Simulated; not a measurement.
# Ni2Co4O8, PBE: a self-consistent calculation at fixed positions

Program: an electronic-structure code (development build), plane waves with its own PAW datasets. The cell is a known structure type with other elements put in, at an estimated volume. It was generated, and needn't be a real material.

## Input

Lengths are in Å, energies in eV and positions fractional. Keys for the starting density, mixing and convergence are left out.

```yaml
crystal:
  lattice:
    - [0.0, 4.15269, 4.15269]
    - [4.15269, 0.0, 4.15269]
    - [4.15269, 4.15269, 0.0]
  atoms:
    - { symbol: Ni, position: [0.0, 0.0, 0.0], spin: 2.0 }
    - { symbol: Ni, position: [0.25, 0.25, 0.25], spin: 2.0 }
    - { symbol: Co, position: [0.625, 0.625, 0.625], spin: 3.0 }
    - { symbol: Co, position: [0.125, 0.625, 0.625], spin: 3.0 }
    - { symbol: Co, position: [0.625, 0.625, 0.125], spin: 3.0 }
    - { symbol: Co, position: [0.625, 0.125, 0.625], spin: 3.0 }
    - { symbol: O, position: [0.389, 0.389, 0.389] }
    - { symbol: O, position: [0.417, 0.861, 0.861] }
    - { symbol: O, position: [0.389, 0.389, 0.833] }
    - { symbol: O, position: [0.861, 0.417, 0.861] }
    - { symbol: O, position: [0.833, 0.389, 0.389] }
    - { symbol: O, position: [0.861, 0.861, 0.861] }
    - { symbol: O, position: [0.389, 0.833, 0.389] }
    - { symbol: O, position: [0.861, 0.861, 0.417] }
kpoints:
  mp_grid: { grid: [4, 4, 4], shift: [0.0, 0.0, 0.0] }
magnetization:
  spin_polarized: true
scf:
  occupations: { method: gaussian, width: 0.0119 }
hamiltonian:
  pseudopotentials: { kind: paw }
  xc: pbe
basis:
  ecutwfc: 420
```

## Result

- Free energy: -36716.7492 eV per cell, -2622.6249 eV per atom (its zero depends on the PAW datasets)
- Energy extrapolated to zero smearing: -36716.7485 eV per cell
- Valence electrons: 152
- k-points at the start of the run: 8
- Spin: collinear
- Total spin moment of the cell: about 4.0 μB

Electrons near each atom are the smooth valence density's integral over a sphere (radii in Å: Ni 1.38, Co 1.39, O 0.95). The spheres may overlap, only waves up to 11 Å⁻¹ are summed, and the values aren't ionic charges. The spin moments are the program's own, from other spheres that don't overlap.

| Atom | Electrons | Spin moment, μB |
|---|---|---|
| Ni 1 | 17.49 | 1.30 |
| Ni 2 | 17.49 | 1.30 |
| Co 3 | 17.39 | 0.11 |
| Co 4 | 17.39 | 0.11 |
| Co 5 | 17.39 | 0.11 |
| Co 6 | 17.39 | 0.11 |
| O 7 | 5.64 | 0.09 |
| O 8 | 5.64 | 0.09 |
| O 9 | 5.64 | 0.09 |
| O 10 | 5.64 | 0.09 |
| O 11 | 5.64 | 0.09 |
| O 12 | 5.64 | 0.09 |
| O 13 | 5.64 | 0.09 |
| O 14 | 5.64 | 0.09 |

Long-wave Fourier components of the smooth valence density, as its integral over the cell times exp(-iG·r), in electrons:

| h k l | d, Å | Re | Im |
|---|---|---|---|
| 0 0 1 | 4.795 | -9.07 | 9.07 |
| 0 1 0 | 4.795 | -9.07 | 9.07 |
| 1 0 0 | 4.795 | -9.07 | 9.07 |
| 1 1 1 | 4.795 | -9.07 | -9.07 |
| 0 1 -1 | 2.936 | 27.7 | 0.00 |
| 1 0 -1 | 2.936 | 27.7 | 0.00 |
| 1 1 2 | 2.936 | 27.7 | 0.00 |
| 1 2 1 | 2.936 | 27.7 | 0.00 |
| 1 -1 0 | 2.936 | 27.7 | 0.00 |
| 2 1 1 | 2.936 | 27.7 | 0.00 |
| 0 1 2 | 2.504 | 27.3 | 27.3 |
| 0 2 1 | 2.504 | 27.3 | 27.3 |
| 1 0 2 | 2.504 | 27.3 | 27.3 |
| 1 1 -1 | 2.504 | 27.3 | -27.3 |

This state isn't known to be the ground state.
